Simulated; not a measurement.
# Cu8Ba2S6, r2SCAN: a self-consistent calculation at fixed positions

Program: an electronic-structure code (development build), plane waves with its own PAW datasets. The cell is strained, with displaced atoms. It was generated, and needn't be a real material.

## Input

Lengths are in Å, energies in eV and positions fractional. Keys for the starting density, mixing and convergence are left out.

```yaml
crystal:
  lattice:
    - [3.837357, -0.005157, -0.048492]
    - [1.927486, -7.002017, -0.100696]
    - [0.123946, -0.114405, -10.566771]
  atoms:
    - { symbol: Cu, position: [0.070569, 0.777087, 0.459018] }
    - { symbol: Cu, position: [0.838476, 0.236301, 0.971984] }
    - { symbol: Cu, position: [0.874553, 0.231585, 0.532554] }
    - { symbol: Cu, position: [0.12602, 0.80144, 0.019675] }
    - { symbol: Ba, position: [0.23381, 0.48235, 0.74271] }
    - { symbol: Ba, position: [0.757911, 0.469249, 0.248696] }
    - { symbol: S, position: [0.10294, 0.88022, 0.279734] }
    - { symbol: S, position: [0.942632, 0.12552, 0.753278] }
    - { symbol: S, position: [0.602365, 0.694577, 0.552959] }
    - { symbol: S, position: [0.345756, 0.299523, 0.049443] }
    - { symbol: S, position: [0.318619, 0.276083, 0.470487] }
    - { symbol: S, position: [0.671337, 0.701251, 0.939342] }
    - { symbol: Cu, position: [0.499403, 0.98375, 0.647048] }
    - { symbol: Cu, position: [0.513327, 0.974075, 0.108091] }
    - { symbol: Cu, position: [0.508271, 0.002885, 0.358813] }
    - { symbol: Cu, position: [0.552536, 0.997278, 0.879483] }
kpoints:
  mp_grid: { grid: [5, 3, 2], shift: [0.0, 0.5, 0.0] }
magnetization:
  spin_polarized: false
scf:
  occupations: { method: fermi_dirac }
  lower_state_search: "off"
hamiltonian:
  pseudopotentials: { kind: paw }
  xc: r2scan
basis:
  ecutwfc: 500
```

## Result

- Free energy: -70424.0851 eV per cell, -4401.5053 eV per atom (its zero depends on the PAW datasets)
- Energy extrapolated to zero smearing: -70424.0803 eV per cell
- Valence electrons: 208
- k-points at the start of the run: 16
- Spin: not polarised

Electrons near each atom are the smooth valence density's integral over a sphere (radii in Å: Cu 1.40, Ba 1.40, S 1.32). The spheres may overlap, only waves up to 11 Å⁻¹ are summed, and the values aren't ionic charges.

| Atom | Electrons |
|---|---|
| Cu 1 | 19.13 |
| Cu 2 | 19.04 |
| Cu 3 | 19.22 |
| Cu 4 | 18.79 |
| Ba 5 | 7.39 |
| Ba 6 | 7.36 |
| S 7 | 5.69 |
| S 8 | 5.53 |
| S 9 | 5.55 |
| S 10 | 5.72 |
| S 11 | 5.90 |
| S 12 | 5.60 |
| Cu 13 | 18.60 |
| Cu 14 | 18.60 |
| Cu 15 | 18.85 |
| Cu 16 | 18.87 |

Long-wave Fourier components of the smooth valence density, as its integral over the cell times exp(-iG·r), in electrons:

| h k l | d, Å | Re | Im |
|---|---|---|---|
| 0 0 1 | 10.562 | 4.01 | 2.80 |
| 0 1 0 | 6.998 | 70.0 | 1.01 |
| 0 1 1 | 5.893 | 19.6 | 0.85 |
| 0 1 -1 | 5.777 | -7.44 | 0.76 |
| 0 0 2 | 5.281 | 53.1 | 4.48 |
| 0 1 2 | 4.260 | 5.87 | 3.00 |
| 0 1 -2 | 4.172 | 11.4 | -3.11 |
| 1 1 0 | 3.702 | -14.7 | 3.72 |
| 1 0 0 | 3.698 | -18.7 | 12.0 |
| 1 1 1 | 3.526 | 3.86 | -0.64 |
| 0 0 3 | 3.521 | 16.2 | -2.46 |
| 1 0 1 | 3.510 | -16.0 | 1.82 |
| 0 2 0 | 3.499 | 0.85 | 18.0 |
| 1 0 -1 | 3.471 | -1.51 | 5.59 |

This state isn't known to be the ground state.
